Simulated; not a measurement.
# BiNaF6, r2SCANh: a self-consistent calculation at fixed positions

Program: an electronic-structure code (development build), plane waves with its own PAW datasets. The cell is strained, with displaced atoms. It was generated, and needn't be a real material.

## Input

Lengths are in Å, energies in eV and positions fractional. Keys for the starting density, mixing and convergence are left out.

```yaml
crystal:
  lattice:
    - [5.326281, -0.132471, -0.196902]
    - [-2.777864, 4.684604, 0.141145]
    - [-0.105488, -3.03335, 4.968582]
  atoms:
    - { symbol: Bi, position: [0.982199, 0.98953, 0.967513] }
    - { symbol: Na, position: [0.484066, 0.990352, 0.492896] }
    - { symbol: F, position: [0.405969, 0.226133, 0.206214] }
    - { symbol: F, position: [0.005393, 0.424615, 0.229321] }
    - { symbol: F, position: [0.831678, 0.799396, 0.194493] }
    - { symbol: F, position: [0.621399, 0.800882, 0.765709] }
    - { symbol: F, position: [0.951643, 0.586629, 0.767415] }
    - { symbol: F, position: [0.188988, 0.148787, 0.748057] }
kpoints:
  mp_grid: { grid: [3, 3, 2], shift: [0, 0, 0] }
magnetization:
  spin_polarized: false
scf:
  occupations: { method: gaussian, width: 0.0386 }
hamiltonian:
  pseudopotentials: { kind: paw }
  xc: r2scanh
basis:
  ecutwfc: 500
```

## Result

The hybrid ran on the mesh above. Its free energy and density were then corrected to a 4×5×4 mesh, by adding the change that an r2SCAN run showed between the two meshes.

- Free energy: -18754.6272 eV per cell, -2344.3284 eV per atom (its zero depends on the PAW datasets)
- Valence electrons: 66
- k-points at the start of the run: 10
- Spin: not polarised

Electrons near each atom are the smooth valence density's integral over a sphere (radii in Å: Bi 1.40, Na 1.40, F 0.96). The spheres may overlap, only waves up to 11 Å⁻¹ are summed, and the values aren't ionic charges.

| Atom | Electrons |
|---|---|
| Bi 1 | 14.23 |
| Na 2 | 8.14 |
| F 3 | 6.74 |
| F 4 | 6.69 |
| F 5 | 6.76 |
| F 6 | 6.98 |
| F 7 | 6.80 |
| F 8 | 6.80 |

Long-wave Fourier components of the smooth valence density, as the integral over the cell of the density times exp(-iG·r), in electrons:

| h k l | d, Å | Re | Im |
|---|---|---|---|
| 0 0 1 | 4.986 | 9.23 | 2.38 |
| 1 -1 0 | 4.582 | 11.1 | -4.47 |
| 0 1 -1 | 4.389 | 9.83 | -3.75 |
| 1 0 0 | 4.254 | 10.8 | 2.48 |
| 1 0 -1 | 3.957 | 16.3 | 1.41 |
| 0 1 0 | 3.954 | 14.4 | 2.06 |
| 1 -1 1 | 3.858 | 15.3 | 3.09 |
| 1 -1 -1 | 3.036 | 18.6 | -4.13 |
| 0 1 -2 | 2.883 | 17.7 | -2.11 |
| 1 0 1 | 2.805 | 14.8 | 4.27 |
| 1 -2 1 | 2.720 | 0.27 | 1.88 |
| 2 -1 0 | 2.655 | 1.39 | -0.49 |
| 1 1 -1 | 2.607 | -1.15 | 3.45 |
| 1 0 -2 | 2.557 | -6.38 | -2.51 |

This state isn't known to be the ground state.
